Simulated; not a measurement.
# B2Zr, r2SCAN: a self-consistent calculation at fixed positions

Program: an electronic-structure code (development build), plane waves with its own PAW datasets. The cell is a known structure type with other elements put in, at an estimated volume. It was generated, and needn't be a real material.

## Input

Lengths are in Å, energies in eV and positions fractional. Keys for the starting density, mixing and convergence are left out.

```yaml
crystal:
  lattice:
    - [3.013255, 0.0, 0.0]
    - [-1.506628, 2.609556, 0.0]
    - [0.0, 0.0, 3.442274]
  atoms:
    - { symbol: B, position: [0.3333, 0.6667, 0.5] }
    - { symbol: B, position: [0.6666, 0.3333, 0.5] }
    - { symbol: Zr, position: [0.0, 0.0, 0.0] }
kpoints:
  mp_grid: { grid: [7, 7, 5], shift: [0.0, 0.0, 0.0] }
magnetization:
  spin_polarized: false
scf:
  occupations: { method: tetrahedron }
  lower_state_search: "off"
hamiltonian:
  pseudopotentials: { kind: paw }
  xc: r2scan
basis:
  ecutwfc: 500
```

## Result

- Free energy: -4510.8553 eV per cell, -1503.6184 eV per atom (its zero depends on the PAW datasets)
- Valence electrons: 18
- k-points at the start of the run: 48
- Spin: not polarised

Electrons near each atom are the smooth valence density's integral over a sphere (radii in Å: B 1.15, Zr 1.40). The spheres may overlap, only waves up to 11 Å⁻¹ are summed, and the values aren't ionic charges.

| Atom | Electrons |
|---|---|
| B 1 | 3.59 |
| B 2 | 3.59 |
| Zr 3 | 10.70 |

Long-wave Fourier components of the smooth valence density, as its integral over the cell times exp(-iG·r), in electrons:

| h k l | d, Å | Re | Im |
|---|---|---|---|
| 0 0 1 | 3.442 | 3.53 | 0.00 |
| 0 1 0 | 2.610 | 3.79 | 0.00 |
| 1 0 0 | 2.610 | 3.79 | 0.00 |
| 1 -1 0 | 2.610 | 3.79 | 0.00 |
| 0 1 1 | 2.079 | 4.04 | 0.00 |
| 0 1 -1 | 2.079 | 4.04 | 0.00 |
| 1 0 1 | 2.079 | 4.04 | 0.00 |
| 1 0 -1 | 2.079 | 4.04 | 0.00 |
| 1 -1 1 | 2.079 | 4.04 | 0.00 |
| 1 -1 -1 | 2.079 | 4.04 | 0.00 |
| 0 0 2 | 1.721 | 2.72 | 0.00 |
| 1 -2 0 | 1.507 | 1.50 | 0.00 |
| 1 1 0 | 1.507 | 1.50 | 0.00 |
| 2 -1 0 | 1.507 | 1.50 | 0.00 |

This state isn't known to be the ground state.
